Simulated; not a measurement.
# C4O4, r2SCAN: a self-consistent calculation at fixed positions

Program: an electronic-structure code (development build), plane waves with its own PAW datasets. The cell is strained, with displaced atoms. It was generated, and needn't be a real material.

## Input

Lengths are in Å, energies in eV and positions fractional. Keys for the starting density, mixing and convergence are left out.

```yaml
crystal:
  lattice:
    - [5.65957914, 0.00972983, -0.01774087]
    - [0.00972983, 5.67765641, 0.02254997]
    - [-0.01774087, 0.02254997, 5.67760963]
  atoms:
    - { symbol: C, position: [0.9579234, 0.96284767, 0.95456798] }
    - { symbol: C, position: [0.54158804, 0.0379579, 0.46731035] }
    - { symbol: C, position: [0.45400565, 0.54122722, 0.03449935] }
    - { symbol: C, position: [0.03737954, 0.45863794, 0.54101666] }
    - { symbol: O, position: [0.06068125, 0.06435497, 0.06360553] }
    - { symbol: O, position: [0.42870938, 0.92797296, 0.55808248] }
    - { symbol: O, position: [0.56532347, 0.42573524, 0.92561713] }
    - { symbol: O, position: [0.93230208, 0.57278407, 0.44090608] }
kpoints:
  mp_grid: { grid: [3, 3, 3], shift: [0.0, 0.5, 0.0] }
magnetization:
  spin_polarized: false
scf:
  occupations: { method: gaussian, width: 0.0114 }
  lower_state_search: "off"
hamiltonian:
  pseudopotentials: { kind: paw }
  xc: r2scan
basis:
  ecutwfc: 500
```

## Result

- Free energy: -3271.5002 eV per cell, -408.9375 eV per atom (its zero depends on the PAW datasets)
- Energy extrapolated to zero smearing: -3271.5002 eV per cell
- Valence electrons: 40
- k-points at the start of the run: 14
- Spin: not polarised

Electrons near each atom are the smooth valence density's integral over a sphere (radii in Å: C 1.06, O 0.95). The spheres may overlap, only waves up to 11 Å⁻¹ are summed, and the values aren't ionic charges.

| Atom | Electrons |
|---|---|
| C 1 | 5.36 |
| C 2 | 5.33 |
| C 3 | 4.89 |
| C 4 | 5.27 |
| O 5 | 6.23 |
| O 6 | 6.22 |
| O 7 | 6.07 |
| O 8 | 6.20 |

Long-wave Fourier components of the smooth valence density, as its integral over the cell times exp(-iG·r), in electrons:

| h k l | d, Å | Re | Im |
|---|---|---|---|
| 0 1 0 | 5.678 | 0.22 | 0.15 |
| 0 0 1 | 5.677 | -0.35 | 0.71 |
| 1 0 0 | 5.660 | 0.18 | 0.07 |
| 0 1 1 | 4.031 | 0.45 | -5.52 |
| 1 0 -1 | 4.021 | 0.33 | 4.38 |
| 1 1 0 | 4.015 | 0.42 | -4.12 |
| 1 -1 0 | 4.001 | -0.07 | -4.45 |
| 0 1 -1 | 3.999 | -0.13 | -4.59 |
| 1 0 1 | 3.996 | -0.01 | -4.35 |
| 1 -1 -1 | 3.286 | 22.1 | 1.04 |
| 1 1 1 | 3.280 | 22.4 | 1.76 |
| 1 1 -1 | 3.276 | 22.6 | -0.66 |
| 1 -1 1 | 3.255 | 22.5 | -0.35 |
| 0 2 0 | 2.839 | 17.5 | 0.30 |

This state isn't known to be the ground state.
